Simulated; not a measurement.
# Li2Au2Sb2, PBE with spin-orbit coupling: a self-consistent calculation at fixed positions

Program: an electronic-structure code (development build), plane waves with its own PAW datasets. The cell is a known structure type with other elements put in, at an estimated volume. It was generated, and needn't be a real material.

## Input

Lengths are in Å, energies in eV and positions fractional. Keys for the starting density, mixing and convergence are left out.

```yaml
crystal:
  lattice:
    - [2.372044, 4.108499, 0.0]
    - [-2.372044, 4.108499, 0.0]
    - [0.0, 0.0, 6.131725]
  atoms:
    - { symbol: Li, position: [0.0, 0.0, 0.0] }
    - { symbol: Li, position: [0.0, 0.0, 0.5] }
    - { symbol: Au, position: [0.3333, 0.3334, 0.25] }
    - { symbol: Au, position: [0.6666, 0.6667, 0.75] }
    - { symbol: Sb, position: [0.6667, 0.6666, 0.25] }
    - { symbol: Sb, position: [0.3334, 0.3333, 0.75] }
kpoints:
  mp_grid: { grid: [5, 5, 3], shift: [0.0, 0.0, 0.0] }
magnetization:
  noncollinear: true
  spin_orbit: true
scf:
  occupations: { method: fermi_dirac }
hamiltonian:
  pseudopotentials: { kind: paw_fr }
  xc: pbe
basis:
  ecutwfc: 420
```

## Result

- Free energy: -39758.9193 eV per cell, -6626.4866 eV per atom (its zero depends on the PAW datasets)
- Energy extrapolated to zero smearing: -39758.8838 eV per cell
- Valence electrons: 74
- k-points at the start of the run: 18
- Spin: spinor wavefunctions, with every site's spin moment under 0.01 μB

Electrons near each atom are the smooth valence density's integral over a sphere (radii in Å: Li 1.40, Au 1.40, Sb 1.40). The spheres may overlap, only waves up to 11 Å⁻¹ are summed, and the values aren't ionic charges.

| Atom | Electrons |
|---|---|
| Li 1 | 2.54 |
| Li 2 | 2.54 |
| Au 3 | 17.89 |
| Au 4 | 17.89 |
| Sb 5 | 13.13 |
| Sb 6 | 13.13 |

Long-wave Fourier components of the smooth valence density, as its integral over the cell times exp(-iG·r), in electrons:

| h k l | d, Å | Re | Im |
|---|---|---|---|
| 0 1 0 | 4.109 | -21.3 | 0.00 |
| 1 0 0 | 4.109 | -21.3 | 0.00 |
| 1 1 0 | 4.109 | -21.2 | 0.00 |
| 0 1 1 | 3.413 | -5.52 | 0.01 |
| 0 1 -1 | 3.413 | 5.52 | -0.01 |
| 1 0 1 | 3.413 | -5.52 | -0.01 |
| 1 0 -1 | 3.413 | 5.52 | 0.01 |
| 1 1 1 | 3.413 | 5.52 | 0.00 |
| 1 1 -1 | 3.413 | -5.52 | 0.00 |
| 0 0 2 | 3.066 | -38.1 | 0.00 |
| 0 1 2 | 2.457 | 20.1 | 0.00 |
| 0 1 -2 | 2.457 | 20.1 | 0.00 |
| 1 0 2 | 2.457 | 20.1 | 0.00 |
| 1 0 -2 | 2.457 | 20.1 | 0.00 |

This state isn't known to be the ground state.
